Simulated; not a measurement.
# YBr6LiCs2, PBE0: a self-consistent calculation at fixed positions

Program: an electronic-structure code (development build), plane waves with its own PAW datasets. The cell is a known structure type with other elements put in, at an estimated volume. It was generated, and needn't be a real material.

## Input

Lengths are in Å, energies in eV and positions fractional. Keys for the starting density, mixing and convergence are left out.

```yaml
crystal:
  lattice:
    - [0.0, 5.3993, 5.3993]
    - [5.3993, 0.0, 5.3993]
    - [5.3993, 5.3993, 0.0]
  atoms:
    - { symbol: "Y", position: [0.0, 0.0, 0.0] }
    - { symbol: Br, position: [0.74954, 0.25046, 0.25046] }
    - { symbol: Br, position: [0.25046, 0.74954, 0.25046] }
    - { symbol: Br, position: [0.25046, 0.74954, 0.74954] }
    - { symbol: Br, position: [0.74954, 0.25046, 0.74954] }
    - { symbol: Br, position: [0.25046, 0.25046, 0.74954] }
    - { symbol: Br, position: [0.74954, 0.74954, 0.25046] }
    - { symbol: Li, position: [0.5, 0.5, 0.5] }
    - { symbol: Cs, position: [0.25, 0.25, 0.25] }
    - { symbol: Cs, position: [0.75, 0.75, 0.75] }
kpoints:
  mp_grid: { grid: [2, 2, 2], shift: [0, 0, 0] }
magnetization:
  spin_polarized: false
scf:
  occupations: { method: fermi_dirac }
hamiltonian:
  pseudopotentials: { kind: paw }
  xc: pbe0
basis:
  ecutwfc: 420
```

## Result

The hybrid ran on the mesh above. Its free energy and density were then corrected to a 3×3×3 mesh, by adding the change that a PBE run showed between the two meshes.

- Free energy: -32134.1600 eV per cell, -3213.4160 eV per atom (its zero depends on the PAW datasets)
- Valence electrons: 74
- k-points at the start of the run: 3
- Spin: not polarised

Electrons near each atom are the smooth valence density's integral over a sphere (radii in Å: Y 1.40, Br 1.40, Li 1.40, Cs 1.40). The spheres may overlap, only waves up to 11 Å⁻¹ are summed, and the values aren't ionic charges.

| Atom | Electrons |
|---|---|
| Y 1 | 8.87 |
| Br 2 | 6.17 |
| Br 3 | 6.17 |
| Br 4 | 6.17 |
| Br 5 | 6.17 |
| Br 6 | 6.17 |
| Br 7 | 6.17 |
| Li 8 | 2.56 |
| Cs 9 | 6.69 |
| Cs 10 | 6.69 |

Long-wave Fourier components of the smooth valence density, as the integral over the cell of the density times exp(-iG·r), in electrons:

| h k l | d, Å | Re | Im |
|---|---|---|---|
| 0 0 1 | 6.235 | 6.20 | 0.00 |
| 0 1 0 | 6.235 | 6.20 | 0.00 |
| 1 0 0 | 6.235 | 6.20 | 0.00 |
| 1 1 1 | 6.235 | 6.20 | 0.00 |
| 0 1 1 | 5.399 | 9.09 | 0.00 |
| 1 0 1 | 5.399 | 9.09 | 0.00 |
| 1 1 0 | 5.399 | 9.09 | 0.00 |
| 0 1 -1 | 3.818 | 9.04 | 0.00 |
| 1 0 -1 | 3.818 | 9.04 | 0.00 |
| 1 1 2 | 3.818 | 9.04 | 0.00 |
| 1 -1 0 | 3.818 | 9.04 | 0.00 |
| 1 2 1 | 3.818 | 9.04 | 0.00 |
| 2 1 1 | 3.818 | 9.04 | 0.00 |
| 0 1 2 | 3.256 | 3.80 | 0.00 |

This state isn't known to be the ground state.
